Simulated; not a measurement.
# Na8O6Fe2, a composed functional: a self-consistent calculation at fixed positions

Program: an electronic-structure code (development build), plane waves with its own PAW datasets. The cell matches entry 1527544 of the Crystallography Open Database, at 0.996 times its volume per atom.

## Input

Lengths are in Å, energies in eV and positions fractional. Keys for the starting density, mixing and convergence are left out.

```yaml
crystal:
  lattice:
    - [0.0, 5.81282, 0.0]
    - [5.476736, -2.90641, 0.0]
    - [3.340874, 0.0, -7.503732]
  atoms:
    - { symbol: Na, position: [0.868, 0.4144, 0.369] }
    - { symbol: Na, position: [0.5464, 0.4144, 0.869] }
    - { symbol: O, position: [0.6358, 0.2936, 0.157] }
    - { symbol: O, position: [0.6578, 0.2936, 0.657] }
    - { symbol: Na, position: [0.2747, 0.2254, 0.555] }
    - { symbol: Na, position: [0.9507, 0.2254, 0.055] }
    - { symbol: Na, position: [0.0941, 0.6124, 0.649] }
    - { symbol: Na, position: [0.5183, 0.6124, 0.149] }
    - { symbol: O, position: [0.2209, 0.6318, 0.891] }
    - { symbol: O, position: [0.4109, 0.6318, 0.391] }
    - { symbol: Na, position: [0.7266, 0.7712, 0.468] }
    - { symbol: Na, position: [0.0446, 0.7712, 0.968] }
    - { symbol: O, position: [0.8831, 0.8782, 0.704] }
    - { symbol: O, position: [0.9951, 0.8782, 0.204] }
    - { symbol: Fe, position: [0.6249, 0.957, 0.7559] }
    - { symbol: Fe, position: [0.3321, 0.957, 0.2559] }
kpoints:
  mp_grid: { grid: [4, 4, 3], shift: [0.0, 0.0, 0.0] }
magnetization:
  spin_polarized: false
scf:
  occupations: { method: fermi_dirac, width: 0.0516 }
  lower_state_search: "off"
hamiltonian:
  pseudopotentials: { kind: paw }
  xc: { exchange: r2scan, correlation: pbe }
basis:
  ecutwfc: 500
```

## Result

- Free energy: -24290.7070 eV per cell, -1518.1692 eV per atom (its zero depends on the PAW datasets)
- Energy extrapolated to zero smearing: -24290.7067 eV per cell
- Valence electrons: 140
- k-points at the start of the run: 17
- Spin: not polarised

Electrons near each atom are the smooth valence density's integral over a sphere (radii in Å: Na 1.40, O 0.95, Fe 1.40). The spheres may overlap, only waves up to 11 Å⁻¹ are summed, and the values aren't ionic charges.

| Atom | Electrons |
|---|---|
| Na 1 | 8.36 |
| Na 2 | 8.36 |
| O 3 | 5.67 |
| O 4 | 5.67 |
| Na 5 | 8.55 |
| Na 6 | 8.55 |
| Na 7 | 8.44 |
| Na 8 | 8.44 |
| O 9 | 5.66 |
| O 10 | 5.66 |
| Na 11 | 8.88 |
| Na 12 | 8.88 |
| O 13 | 5.66 |
| O 14 | 5.66 |
| Fe 15 | 15.85 |
| Fe 16 | 15.85 |

Long-wave Fourier components of the smooth valence density, as its integral over the cell times exp(-iG·r), in electrons:

| h k l | d, Å | Re | Im |
|---|---|---|---|
| 1 0 0 | 5.026 | -8.41 | 6.86 |
| 1 -1 0 | 5.026 | -8.41 | -6.86 |
| 0 1 0 | 5.003 | 3.36 | 15.1 |
| 1 0 1 | 4.637 | -7.62 | -0.99 |
| 1 -1 -1 | 4.637 | 7.62 | -0.99 |
| 0 1 2 | 3.845 | -35.1 | -16.8 |
| 1 0 -1 | 3.830 | 14.6 | -2.56 |
| 1 -1 1 | 3.830 | -14.6 | -2.56 |
| 0 0 2 | 3.752 | -16.5 | -6.14 |
| 1 0 2 | 3.353 | 20.3 | -9.91 |
| 1 -1 -2 | 3.353 | 20.3 | 9.91 |
| 1 1 1 | 3.090 | -12.6 | -7.92 |
| 1 -2 -1 | 3.090 | 12.6 | -7.92 |
| 2 -1 0 | 2.906 | -15.6 | 0.00 |

This state isn't known to be the ground state.
